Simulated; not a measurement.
# B2Tb, PBE: a self-consistent calculation at fixed positions

Program: an electronic-structure code (development build), plane waves with its own PAW datasets. The cell is disordered. It was generated, and needn't be a real material.

## Input

Lengths are in Å, energies in eV and positions fractional. Keys for the starting density, mixing and convergence are left out.

```yaml
crystal:
  lattice:
    - [3.637455, 0.673269, 0.894018]
    - [-0.082517, 3.219215, 0.214108]
    - [-0.42374, -0.414587, 3.061084]
  atoms:
    - { symbol: B, position: [0.10935, 0.217655, 0.978221] }
    - { symbol: B, position: [0.216903, 0.757352, 0.273599] }
    - { symbol: Tb, position: [0.638528, 0.182172, 0.512514] }
kpoints:
  mp_grid: { grid: [5, 6, 6], shift: [0.0, 0.5, 0.0] }
magnetization:
  spin_polarized: false
scf:
  occupations: { method: fermi_dirac }
  lower_state_search: "off"
hamiltonian:
  pseudopotentials: { kind: paw }
  xc: pbe
basis:
  ecutwfc: 420
```

## Result

- Free energy: -10248.8876 eV per cell, -3416.2959 eV per atom (its zero depends on the PAW datasets)
- Energy extrapolated to zero smearing: -10248.5949 eV per cell
- Valence electrons: 25
- k-points at the start of the run: 90
- Spin: not polarised

Electrons near each atom are the smooth valence density's integral over a sphere (radii in Å: B 1.15, Tb 1.40). The spheres may overlap, only waves up to 11 Å⁻¹ are summed, and the values aren't ionic charges.

| Atom | Electrons |
|---|---|
| B 1 | 2.89 |
| B 2 | 2.82 |
| Tb 3 | 17.36 |

Long-wave Fourier components of the smooth valence density, as the integral over the cell of the density times exp(-iG·r), in electrons:

| h k l | d, Å | Re | Im |
|---|---|---|---|
| 1 0 0 | 3.737 | -6.92 | 7.35 |
| 0 1 0 | 3.172 | 5.43 | -11.1 |
| 0 0 1 | 3.099 | -10.7 | -0.37 |
| 1 1 0 | 2.656 | 5.16 | 8.63 |
| 1 0 1 | 2.498 | 5.67 | -8.48 |
| 0 1 -1 | 2.309 | -5.16 | 7.15 |
| 1 0 -1 | 2.287 | 7.56 | -6.66 |
| 1 -1 0 | 2.235 | -8.54 | -2.08 |
| 0 1 1 | 2.135 | -2.02 | 7.10 |
| 1 1 -1 | 2.019 | -3.14 | -7.14 |
| 1 1 1 | 2.015 | -4.07 | -7.64 |
| 1 -1 1 | 1.914 | 7.31 | 1.89 |
| 2 0 0 | 1.868 | -1.33 | -7.17 |
| 2 1 0 | 1.748 | -6.15 | -1.85 |

This state isn't known to be the ground state. Spin polarisation was switched off, and a magnetic state may lie much lower.
